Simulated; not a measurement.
# Zr2Mo4, BLYP with spin-orbit coupling: a self-consistent calculation at fixed positions

Program: an electronic-structure code (development build), plane waves with its own PAW datasets. The cell is a known structure type with other elements put in, at an estimated volume. It was generated, and needn't be a real material.

## Input

Lengths are in Å, energies in eV and positions fractional. Keys for the starting density, mixing and convergence are left out.

```yaml
crystal:
  lattice:
    - [0.0, 3.780743, 3.780743]
    - [3.780743, 0.0, 3.780743]
    - [3.780743, 3.780743, 0.0]
  atoms:
    - { symbol: Zr, position: [0.0, 0.0, 0.0] }
    - { symbol: Zr, position: [0.25, 0.25, 0.25] }
    - { symbol: Mo, position: [0.625, 0.625, 0.625] }
    - { symbol: Mo, position: [0.125, 0.625, 0.625] }
    - { symbol: Mo, position: [0.625, 0.625, 0.125] }
    - { symbol: Mo, position: [0.625, 0.125, 0.625] }
kpoints:
  mp_grid: { grid: [4, 4, 4], shift: [0.0, 0.0, 0.0] }
magnetization:
  noncollinear: true
  spin_orbit: true
scf:
  occupations: { method: fermi_dirac }
hamiltonian:
  pseudopotentials: { kind: paw_fr }
  xc: blyp
basis:
  ecutwfc: 420
```

## Result

- Free energy: -28276.6570 eV per cell, -4712.7762 eV per atom (its zero depends on the PAW datasets)
- Energy extrapolated to zero smearing: -28276.6131 eV per cell
- Valence electrons: 80
- k-points at the start of the run: 8
- Spin: spinor wavefunctions, with every site's spin moment under 0.01 μB

Electrons near each atom are the smooth valence density's integral over a sphere (radii in Å: Zr 1.40, Mo 1.40). The spheres may overlap, only waves up to 11 Å⁻¹ are summed, and the values aren't ionic charges.

| Atom | Electrons |
|---|---|
| Zr 1 | 10.04 |
| Zr 2 | 10.04 |
| Mo 3 | 12.92 |
| Mo 4 | 12.92 |
| Mo 5 | 12.92 |
| Mo 6 | 12.92 |

Long-wave Fourier components of the smooth valence density, as its integral over the cell times exp(-iG·r), in electrons:

| h k l | d, Å | Re | Im |
|---|---|---|---|
| 1 1 1 | 4.366 | -6.38 | -6.38 |
| 0 1 0 | 4.366 | -6.38 | 6.38 |
| 1 0 0 | 4.366 | -6.38 | 6.38 |
| 0 0 1 | 4.366 | -6.38 | 6.38 |
| 1 2 1 | 2.673 | 10.2 | 0.00 |
| 2 1 1 | 2.673 | 10.2 | 0.00 |
| 0 1 -1 | 2.673 | 10.2 | 0.00 |
| 1 0 -1 | 2.673 | 10.2 | 0.00 |
| 1 1 2 | 2.673 | 10.2 | 0.00 |
| 1 -1 0 | 2.673 | 10.2 | 0.00 |
| 0 1 2 | 2.280 | 11.7 | 11.7 |
| 0 2 1 | 2.280 | 11.7 | 11.7 |
| 1 0 2 | 2.280 | 11.7 | 11.7 |
| 1 2 0 | 2.280 | 11.7 | 11.7 |

This state isn't known to be the ground state.
